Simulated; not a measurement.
# Cr8Ta4, PBE: a self-consistent calculation at fixed positions

Program: an electronic-structure code (development build), plane waves with its own PAW datasets. The cell is strained, with displaced atoms. It was generated, and needn't be a real material.

## Input

Lengths are in Å, energies in eV and positions fractional. Keys for the starting density, mixing and convergence are left out.

```yaml
crystal:
  lattice:
    - [5.035831, -0.048371, 0.116802]
    - [-2.559806, 4.329224, 0.003376]
    - [0.1912, 0.116771, 8.029362]
  atoms:
    - { symbol: Cr, position: [0.763107, 0.580967, 0.274255] }
    - { symbol: Cr, position: [0.193201, 0.831432, 0.749534] }
    - { symbol: Cr, position: [0.343793, 0.172124, 0.23043] }
    - { symbol: Cr, position: [0.199857, 0.346013, 0.753208] }
    - { symbol: Cr, position: [0.823114, 0.108455, 0.272252] }
    - { symbol: Cr, position: [0.699028, 0.83261, 0.732231] }
    - { symbol: Ta, position: [0.327286, 0.667361, 0.108969] }
    - { symbol: Ta, position: [0.685214, 0.377511, 0.582713] }
    - { symbol: Ta, position: [0.319704, 0.62985, 0.435417] }
    - { symbol: Ta, position: [0.644408, 0.372761, 0.907076] }
    - { symbol: Cr, position: [0.985021, 0.022104, 0.993848] }
    - { symbol: Cr, position: [0.03583, 0.974871, 0.531364] }
kpoints:
  mp_grid: { grid: [4, 4, 3], shift: [0.0, 0.0, 0.0] }
magnetization:
  spin_polarized: false
scf:
  occupations: { method: fermi_dirac, width: 0.106 }
  lower_state_search: "off"
hamiltonian:
  pseudopotentials: { kind: paw }
  xc: pbe
basis:
  ecutwfc: 420
```

## Result

- Free energy: -66748.0068 eV per cell, -5562.3339 eV per atom (its zero depends on the PAW datasets)
- Energy extrapolated to zero smearing: -66747.7620 eV per cell
- Valence electrons: 164
- k-points at the start of the run: 26
- Spin: not polarised

Electrons near each atom are the smooth valence density's integral over a sphere (radii in Å: Cr 1.40, Ta 1.40). The spheres may overlap, only waves up to 11 Å⁻¹ are summed, and the values aren't ionic charges.

| Atom | Electrons |
|---|---|
| Cr 1 | 13.99 |
| Cr 2 | 13.97 |
| Cr 3 | 14.00 |
| Cr 4 | 14.05 |
| Cr 5 | 13.76 |
| Cr 6 | 14.20 |
| Ta 7 | 11.22 |
| Ta 8 | 11.48 |
| Ta 9 | 11.33 |
| Ta 10 | 11.31 |
| Cr 11 | 13.68 |
| Cr 12 | 14.17 |

Long-wave Fourier components of the smooth valence density, as its integral over the cell times exp(-iG·r), in electrons:

| h k l | d, Å | Re | Im |
|---|---|---|---|
| 0 0 1 | 8.020 | -5.30 | 3.63 |
| 1 -1 0 | 4.382 | 23.8 | -3.57 |
| 1 0 0 | 4.305 | 8.59 | -0.83 |
| 0 1 0 | 4.303 | 7.72 | 0.67 |
| 0 0 2 | 4.010 | -28.1 | -3.52 |
| 1 -1 1 | 3.889 | 1.09 | 6.89 |
| 1 0 1 | 3.884 | 4.91 | 4.02 |
| 0 1 1 | 3.839 | -5.11 | -3.75 |
| 1 -1 -1 | 3.804 | 1.65 | -1.14 |
| 0 1 -1 | 3.746 | 10.7 | -7.02 |
| 1 0 -1 | 3.709 | -8.74 | -7.87 |
| 1 0 2 | 3.019 | 2.92 | -1.57 |
| 1 -1 2 | 2.998 | 0.83 | -2.57 |
| 0 1 2 | 2.978 | 6.27 | -4.64 |

This state isn't known to be the ground state.
